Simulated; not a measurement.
# Ba2Ti2O6, r2SCAN +U: a self-consistent calculation at fixed positions

Program: an electronic-structure code (development build), plane waves with its own PAW datasets. The cell matches entry 1507757 of the Crystallography Open Database, at 0.978 times its volume per atom.

## Input

Lengths are in Å, energies in eV and positions fractional. Keys for the starting density, mixing and convergence are left out.

```yaml
crystal:
  lattice:
    - [3.97818594, 3.97818594, 0.0]
    - [3.97818594, -3.97818594, 0.0]
    - [0.0, 0.0, 3.97818594]
  atoms:
    - { symbol: Ba, position: [0.0, 0.5, 0.5] }
    - { symbol: Ba, position: [0.5, 0.0, 0.5] }
    - { symbol: Ti, position: [0.0, 0.0, 0.0] }
    - { symbol: Ti, position: [0.5, 0.5, 0.0] }
    - { symbol: O, position: [0.25, 0.25, 0.0] }
    - { symbol: O, position: [0.75, 0.75, 0.0] }
    - { symbol: O, position: [0.25, 0.75, 0.0] }
    - { symbol: O, position: [0.75, 0.25, 0.0] }
    - { symbol: O, position: [0.0, 0.0, 0.5] }
    - { symbol: O, position: [0.5, 0.5, 0.5] }
kpoints:
  mp_grid: { grid: [3, 3, 5], shift: [0.0, 0.0, 0.0] }
magnetization:
  spin_polarized: true
scf:
  occupations: { method: fermi_dirac }
hamiltonian:
  pseudopotentials: { kind: paw }
  xc: r2scan
  hubbard: { projectors: atomic, sites: [{ species: Ti, l: d, u_eff: 1.64 }] }
basis:
  ecutwfc: 500
```

## Result

- Free energy: -20363.8645 eV per cell, -2036.3864 eV per atom (its zero depends on the PAW datasets)
- Energy extrapolated to zero smearing: -20363.8645 eV per cell
- Valence electrons: 80
- k-points at the start of the run: 9
- Spin: collinear, with every site's spin moment under 0.01 μB

Electrons near each atom are the smooth valence density's integral over a sphere (radii in Å: Ba 1.40, Ti 1.40, O 0.95). The spheres may overlap, only waves up to 11 Å⁻¹ are summed, and the values aren't ionic charges.

| Atom | Electrons |
|---|---|
| Ba 1 | 7.45 |
| Ba 2 | 7.45 |
| Ti 3 | 11.69 |
| Ti 4 | 11.69 |
| O 5 | 5.76 |
| O 6 | 5.76 |
| O 7 | 5.76 |
| O 8 | 5.76 |
| O 9 | 5.76 |
| O 10 | 5.76 |

Long-wave Fourier components of the smooth valence density, as its integral over the cell times exp(-iG·r), in electrons:

| h k l | d, Å | Re | Im |
|---|---|---|---|
| 0 0 1 | 3.978 | 17.0 | 0.00 |
| 1 1 0 | 3.978 | 17.0 | 0.00 |
| 1 -1 0 | 3.978 | 17.0 | 0.00 |
| 2 0 0 | 2.813 | 10.8 | 0.00 |
| 0 2 0 | 2.813 | 10.8 | 0.00 |
| 1 1 1 | 2.813 | 10.8 | 0.00 |
| 1 1 -1 | 2.813 | 10.8 | 0.00 |
| 1 -1 1 | 2.813 | 10.8 | 0.00 |
| 1 -1 -1 | 2.813 | 10.8 | 0.00 |
| 2 0 1 | 2.297 | -14.1 | 0.00 |
| 2 0 -1 | 2.297 | -14.1 | 0.00 |
| 0 2 1 | 2.297 | -14.1 | 0.00 |
| 0 2 -1 | 2.297 | -14.1 | 0.00 |
| 0 0 2 | 1.989 | 29.4 | 0.00 |

This state isn't known to be the ground state.
